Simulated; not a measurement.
# Ge8Li8, a composed functional: a self-consistent calculation at fixed positions

Program: an electronic-structure code (development build), plane waves with its own PAW datasets. The cell matches entry 4030886 of the Crystallography Open Database, at 0.989 times its volume per atom.

## Input

Lengths are in Å, energies in eV and positions fractional. Keys for the starting density, mixing and convergence are left out.

```yaml
crystal:
  lattice:
    - [0.0, 0.0, 5.761713]
    - [4.863189, -4.863189, 2.880857]
    - [4.863189, 4.863189, -2.880857]
  atoms:
    - { symbol: Ge, position: [0.5556, 0.1592, 0.0556] }
    - { symbol: Ge, position: [0.2148, 0.4444, 0.1592] }
    - { symbol: Ge, position: [0.1592, 0.3408, 0.4444] }
    - { symbol: Ge, position: [0.0, 0.0556, 0.3408] }
    - { symbol: Ge, position: [0.4444, 0.8408, 0.9444] }
    - { symbol: Ge, position: [0.7852, 0.5556, 0.8408] }
    - { symbol: Ge, position: [0.8408, 0.6592, 0.5556] }
    - { symbol: Ge, position: [0.0, 0.9444, 0.6592] }
    - { symbol: Li, position: [0.957, 0.195, 0.957] }
    - { symbol: Li, position: [0.652, 0.543, 0.195] }
    - { symbol: Li, position: [0.695, 0.305, 0.543] }
    - { symbol: Li, position: [0.5, 0.957, 0.305] }
    - { symbol: Li, position: [0.043, 0.805, 0.043] }
    - { symbol: Li, position: [0.348, 0.457, 0.805] }
    - { symbol: Li, position: [0.305, 0.695, 0.457] }
    - { symbol: Li, position: [0.5, 0.043, 0.695] }
kpoints:
  mp_grid: { grid: [4, 3, 3], shift: [0.5, 0.0, 0.0] }
magnetization:
  spin_polarized: false
scf:
  occupations: { method: fermi_dirac }
  lower_state_search: "off"
hamiltonian:
  pseudopotentials: { kind: paw }
  xc: { exchange: { b88: 0.33, rpw86: 0.67 }, correlation: pbe }
basis:
  ecutwfc: 420
```

## Result

- Free energy: -36205.3362 eV per cell, -2262.8335 eV per atom (its zero depends on the PAW datasets)
- Energy extrapolated to zero smearing: -36205.3047 eV per cell
- Valence electrons: 136
- k-points at the start of the run: 18
- Spin: not polarised

Electrons near each atom are the smooth valence density's integral over a sphere (radii in Å: Ge 1.40, Li 1.40). The spheres may overlap, only waves up to 11 Å⁻¹ are summed, and the values aren't ionic charges.

| Atom | Electrons |
|---|---|
| Ge 1 | 13.03 |
| Ge 2 | 13.03 |
| Ge 3 | 13.03 |
| Ge 4 | 13.03 |
| Ge 5 | 13.03 |
| Ge 6 | 13.03 |
| Ge 7 | 13.03 |
| Ge 8 | 13.03 |
| Li 9 | 2.71 |
| Li 10 | 2.71 |
| Li 11 | 2.71 |
| Li 12 | 2.71 |
| Li 13 | 2.71 |
| Li 14 | 2.71 |
| Li 15 | 2.71 |
| Li 16 | 2.71 |

Long-wave Fourier components of the smooth valence density, as its integral over the cell times exp(-iG·r), in electrons:

| h k l | d, Å | Re | Im |
|---|---|---|---|
| 1 0 0 | 4.957 | 15.1 | 0.00 |
| 1 0 -1 | 4.957 | -15.1 | 0.00 |
| 1 1 0 | 4.957 | -15.1 | 0.00 |
| 1 1 -1 | 4.957 | -15.1 | 0.00 |
| 0 1 1 | 4.863 | -22.7 | 0.00 |
| 0 1 -1 | 4.863 | 22.7 | 0.00 |
| 1 0 -2 | 3.472 | -10.8 | 0.00 |
| 1 1 1 | 3.472 | 10.8 | 0.00 |
| 1 1 -2 | 3.472 | -51.7 | 0.00 |
| 1 2 0 | 3.472 | 51.6 | 0.00 |
| 1 2 -1 | 3.472 | 10.8 | 0.00 |
| 1 -1 -1 | 3.472 | -51.6 | 0.00 |
| 1 0 1 | 3.472 | -51.6 | 0.00 |
| 1 -1 0 | 3.472 | 10.8 | 0.00 |

This state isn't known to be the ground state.
